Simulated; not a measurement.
# Gd2Ga4, PBE +U: a self-consistent calculation at fixed positions

Program: an electronic-structure code (development build), plane waves with its own PAW datasets. The cell is strained, with displaced atoms. It was generated, and needn't be a real material.

## Input

Lengths are in Å, energies in eV and positions fractional. Keys for the starting density, mixing and convergence are left out.

```yaml
crystal:
  lattice:
    - [4.221111, -0.021305, -0.030183]
    - [-2.158575, 3.661016, 4.181744]
    - [2.099438, -3.665362, 4.155403]
  atoms:
    - { symbol: Gd, position: [0.025678, 0.991079, 0.0189], spin: 7.0 }
    - { symbol: Gd, position: [0.038733, 0.490576, 0.526812], spin: 7.0 }
    - { symbol: Ga, position: [0.347636, 0.080474, 0.445703] }
    - { symbol: Ga, position: [0.337703, 0.589636, 0.903994] }
    - { symbol: Ga, position: [0.653049, 0.417873, 0.077721] }
    - { symbol: Ga, position: [0.652793, 0.922754, 0.586083] }
kpoints:
  mp_grid: { grid: [5, 4, 4], shift: [0.5, 0.5, 0.5] }
magnetization:
  spin_polarized: true
scf:
  occupations: { method: methfessel_paxton, width: 0.0129 }
hamiltonian:
  pseudopotentials: { kind: paw }
  xc: pbe
  hubbard:
    projectors: all-electron-ortho-atomic
    sites: [{ species: Gd, l: f, u_eff: 3.56 }]
basis:
  ecutwfc: 420
```

## Result

- Free energy: -33799.6008 eV per cell, -5633.2668 eV per atom (its zero depends on the PAW datasets)
- Energy extrapolated to zero smearing: -33799.6008 eV per cell
- Valence electrons: 88
- k-points at the start of the run: 40
- Spin: collinear
- Total spin moment of the cell: about 14.6 μB

Electrons near each atom are the smooth valence density's integral over a sphere (radii in Å: Gd 1.40, Ga 1.40). The spheres may overlap, only waves up to 11 Å⁻¹ are summed, and the values aren't ionic charges. The spin moments are the program's own, from other spheres that don't overlap.

| Atom | Electrons | Spin moment, μB |
|---|---|---|
| Gd 1 | 15.65 | 7.11 |
| Gd 2 | 15.68 | 7.08 |
| Ga 3 | 12.36 | -0.01 |
| Ga 4 | 12.35 | -0.01 |
| Ga 5 | 12.30 | -0.01 |
| Ga 6 | 12.47 | -0.01 |

Long-wave Fourier components of the smooth valence density, as its integral over the cell times exp(-iG·r), in electrons:

| h k l | d, Å | Re | Im |
|---|---|---|---|
| 0 0 1 | 5.497 | -0.96 | 3.94 |
| 0 1 0 | 5.491 | 0.50 | 0.21 |
| 0 1 1 | 4.168 | -16.1 | -0.66 |
| 1 -1 0 | 3.787 | -1.30 | 1.04 |
| 1 0 1 | 3.744 | 3.31 | 1.11 |
| 1 -1 1 | 3.671 | 6.00 | -9.99 |
| 0 1 -1 | 3.652 | 2.29 | 4.51 |
| 1 0 0 | 3.639 | 0.89 | -5.14 |
| 1 -2 0 | 2.771 | 33.0 | -5.23 |
| 1 -1 -1 | 2.759 | 37.7 | -1.26 |
| 0 0 2 | 2.749 | 36.9 | -6.65 |
| 0 2 0 | 2.745 | 36.5 | 1.60 |
| 1 0 2 | 2.739 | 29.5 | -8.56 |
| 1 1 1 | 2.724 | 37.9 | -5.93 |

This state isn't known to be the ground state.
